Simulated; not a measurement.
# NiSc, PBE: a self-consistent calculation at fixed positions

Program: an electronic-structure code (development build), plane waves with its own PAW datasets. The cell is a known structure type with other elements put in, then strained and with its atoms displaced. It was generated, and needn't be a real material.

## Input

Lengths are in Å, energies in eV and positions fractional. Keys for the starting density, mixing and convergence are left out.

```yaml
crystal:
  lattice:
    - [3.093259, 0.020657, 0.023794]
    - [0.020657, 3.214039, 0.00347]
    - [0.023794, 0.00347, 3.336436]
  atoms:
    - { symbol: Ni, position: [0.999331, 0.993437, 0.005998] }
    - { symbol: Sc, position: [0.498482, 0.495366, 0.512823] }
kpoints:
  mp_grid: { grid: [6, 6, 5], shift: [0.5, 0.5, 0.0] }
magnetization:
  spin_polarized: false
scf:
  occupations: { method: fermi_dirac }
  lower_state_search: "off"
hamiltonian:
  pseudopotentials: { kind: paw }
  xc: pbe
basis:
  ecutwfc: 420
```

## Result

- Free energy: -7976.4886 eV per cell, -3988.2443 eV per atom (its zero depends on the PAW datasets)
- Energy extrapolated to zero smearing: -7976.4523 eV per cell
- Valence electrons: 29
- k-points at the start of the run: 90
- Spin: not polarised

Electrons near each atom are the smooth valence density's integral over a sphere (radii in Å: Ni 1.38, Sc 1.40). The spheres may overlap, only waves up to 11 Å⁻¹ are summed, and the values aren't ionic charges.

| Atom | Electrons |
|---|---|
| Ni 1 | 17.55 |
| Sc 2 | 9.59 |

Long-wave Fourier components of the smooth valence density, as the integral over the cell of the density times exp(-iG·r), in electrons:

| h k l | d, Å | Re | Im |
|---|---|---|---|
| 0 0 1 | 3.336 | 7.44 | 0.02 |
| 0 1 0 | 3.214 | 7.40 | 0.39 |
| 1 0 0 | 3.093 | 7.38 | 0.00 |
| 0 1 1 | 2.317 | 16.5 | -0.21 |
| 0 1 -1 | 2.312 | 16.4 | 1.45 |
| 1 0 1 | 2.285 | 16.4 | -0.73 |
| 1 0 -1 | 2.252 | 16.1 | 0.90 |
| 1 1 0 | 2.243 | 16.1 | 0.70 |
| 1 -1 0 | 2.214 | 15.9 | -0.51 |
| 1 1 1 | 1.872 | 6.09 | 0.23 |
| 1 -1 1 | 1.853 | 6.05 | -0.36 |
| 1 1 -1 | 1.851 | 6.05 | 0.37 |
| 1 -1 -1 | 1.837 | 6.04 | -0.21 |
| 0 0 2 | 1.668 | 11.8 | -1.14 |

This state isn't known to be the ground state. Spin polarisation was switched off, and a magnetic state may lie much lower.
